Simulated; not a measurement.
# Pb2O6Rb4, PBE with spin-orbit coupling: a self-consistent calculation at fixed positions

Program: an electronic-structure code (development build), plane waves with its own PAW datasets. The cell matches entry 1527545 of the Crystallography Open Database, at 0.982 times its volume per atom. It carries a charge of +2 e.

## Input

Lengths are in Å, energies in eV and positions fractional. Keys for the starting density, mixing and convergence are left out.

```yaml
crystal:
  lattice:
    - [5.38667, 3.724645, 0.0]
    - [5.38667, -3.724645, 0.0]
    - [0.0, 0.0, -5.975138]
  atoms:
    - { symbol: Pb, position: [0.0924, 0.9076, 0.75] }
    - { symbol: Pb, position: [0.9076, 0.0924, 0.25] }
    - { symbol: O, position: [0.123, 0.123, 0.0] }
    - { symbol: O, position: [0.877, 0.877, 0.5] }
    - { symbol: O, position: [0.877, 0.877, 0.0] }
    - { symbol: O, position: [0.123, 0.123, 0.5] }
    - { symbol: O, position: [0.39, 0.61, 0.81] }
    - { symbol: O, position: [0.61, 0.39, 0.31] }
    - { symbol: Rb, position: [0.4818, 0.1938, 0.75] }
    - { symbol: Rb, position: [0.5182, 0.8062, 0.25] }
    - { symbol: Rb, position: [0.8062, 0.5182, 0.75] }
    - { symbol: Rb, position: [0.1938, 0.4818, 0.25] }
kpoints:
  mp_grid: { grid: [3, 3, 3], shift: [0.0, 0.0, 0.0] }
magnetization:
  noncollinear: true
  spin_orbit: true
scf:
  occupations: { method: cold, width: 0.0883 }
hamiltonian:
  pseudopotentials: { kind: paw_fr }
  xc: pbe
total_charge: 2
basis:
  ecutwfc: 420
```

## Result

- Free energy: -40374.9758 eV per cell, -3364.5813 eV per atom (its zero depends on the PAW datasets)
- Energy extrapolated to zero smearing: -40374.9755 eV per cell
- Valence electrons: 98
- k-points at the start of the run: 8
- Spin: spinor wavefunctions, with every site's spin moment under 0.01 μB

Electrons near each atom are the smooth valence density's integral over a sphere (radii in Å: Pb 1.40, O 0.95, Rb 1.40). The spheres may overlap, only waves up to 11 Å⁻¹ are summed, and the values aren't ionic charges.

| Atom | Electrons |
|---|---|
| Pb 1 | 12.21 |
| Pb 2 | 12.21 |
| O 3 | 5.56 |
| O 4 | 5.56 |
| O 5 | 5.56 |
| O 6 | 5.56 |
| O 7 | 5.38 |
| O 8 | 5.38 |
| Rb 9 | 7.45 |
| Rb 10 | 7.45 |
| Rb 11 | 7.45 |
| Rb 12 | 7.45 |

Long-wave Fourier components of the smooth valence density, as the integral over the cell of the density times exp(-iG·r), in electrons:

| h k l | d, Å | Re | Im |
|---|---|---|---|
| 0 1 0 | 6.127 | 17.5 | 0.00 |
| 1 0 0 | 6.127 | 17.5 | 0.00 |
| 1 1 0 | 5.387 | 21.4 | 0.00 |
| 0 1 1 | 4.278 | -7.22 | 2.52 |
| 0 1 -1 | 4.278 | 7.22 | 2.52 |
| 1 0 1 | 4.278 | 7.22 | -2.52 |
| 1 0 -1 | 4.278 | -7.22 | -2.52 |
| 1 -1 0 | 3.725 | 24.2 | 0.00 |
| 2 1 0 | 3.235 | 4.55 | 0.00 |
| 1 2 0 | 3.235 | 4.55 | 0.00 |
| 1 -1 1 | 3.161 | 23.1 | 3.37 |
| 1 -1 -1 | 3.161 | -23.1 | 3.37 |
| 0 2 0 | 3.064 | 10.0 | 0.00 |
| 2 0 0 | 3.064 | 10.0 | 0.00 |

A later search on this cell and these settings reached a state 33 meV per atom lower, so the state above isn't the ground state.
